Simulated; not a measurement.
# PbTiO3, HSE06: a self-consistent calculation at fixed positions

Program: an electronic-structure code (development build), plane waves with its own PAW datasets. The cell matches entry 2107527 of the Crystallography Open Database, at 1.019 times its volume per atom.

## Input

Lengths are in Å, energies in eV and positions fractional. Keys for the starting density, mixing and convergence are left out.

```yaml
crystal:
  lattice:
    - [3.9721197, 0.0, 0.0]
    - [0.0, 3.9721197, 0.0]
    - [0.0, 0.0, 4.05151379]
  atoms:
    - { symbol: Pb, position: [0.0, 0.0, 0.0] }
    - { symbol: Ti, position: [0.5, 0.5, 0.523], spin: 1.0 }
    - { symbol: O, position: [0.5, 0.5, 0.066] }
    - { symbol: O, position: [0.5, 0.0, 0.567] }
    - { symbol: O, position: [0.0, 0.5, 0.567] }
kpoints:
  mp_grid: { grid: [3, 3, 3], shift: [0, 0, 0] }
magnetization:
  spin_polarized: true
scf:
  occupations: { method: fermi_dirac }
hamiltonian:
  pseudopotentials: { kind: paw }
  xc: hse06
basis:
  ecutwfc: 420
```

## Result

The hybrid ran on the mesh above. Its free energy and density were then corrected to a 5×5×5 mesh, by adding the change that a PBE run showed between the two meshes.

- Free energy: -16114.7671 eV per cell, -3222.9534 eV per atom (its zero depends on the PAW datasets)
- Valence electrons: 44
- k-points at the start of the run: 6
- Spin: collinear, with every site's spin moment under 0.01 μB

Electrons near each atom are the smooth valence density's integral over a sphere (radii in Å: Pb 1.40, Ti 1.40, O 0.95). The spheres may overlap, only waves up to 11 Å⁻¹ are summed, and the values aren't ionic charges.

| Atom | Electrons |
|---|---|
| Pb 1 | 11.74 |
| Ti 2 | 11.68 |
| O 3 | 5.71 |
| O 4 | 5.72 |
| O 5 | 5.72 |

Long-wave Fourier components of the smooth valence density, as its integral over the cell times exp(-iG·r), in electrons:

| h k l | d, Å | Re | Im |
|---|---|---|---|
| 0 0 1 | 4.051 | -3.78 | 3.35 |
| 0 1 0 | 3.972 | -4.31 | 0.00 |
| 1 0 0 | 3.972 | -4.31 | 0.00 |
| 0 1 1 | 2.836 | 9.73 | 0.79 |
| 0 1 -1 | 2.836 | 9.73 | -0.79 |
| 1 0 1 | 2.836 | 9.73 | 0.79 |
| 1 0 -1 | 2.836 | 9.73 | -0.79 |
| 1 1 0 | 2.809 | 9.30 | 0.00 |
| 1 -1 0 | 2.809 | 9.30 | 0.00 |
| 1 1 1 | 2.308 | 9.87 | -3.68 |
| 1 1 -1 | 2.308 | 9.87 | 3.68 |
| 1 -1 1 | 2.308 | 9.87 | -3.68 |
| 1 -1 -1 | 2.308 | 9.87 | 3.68 |
| 0 0 2 | 2.026 | 15.2 | -8.31 |

This state isn't known to be the ground state. A hybrid can settle in a wrong state on a partly filled d or f shell, so these values are doubtful.
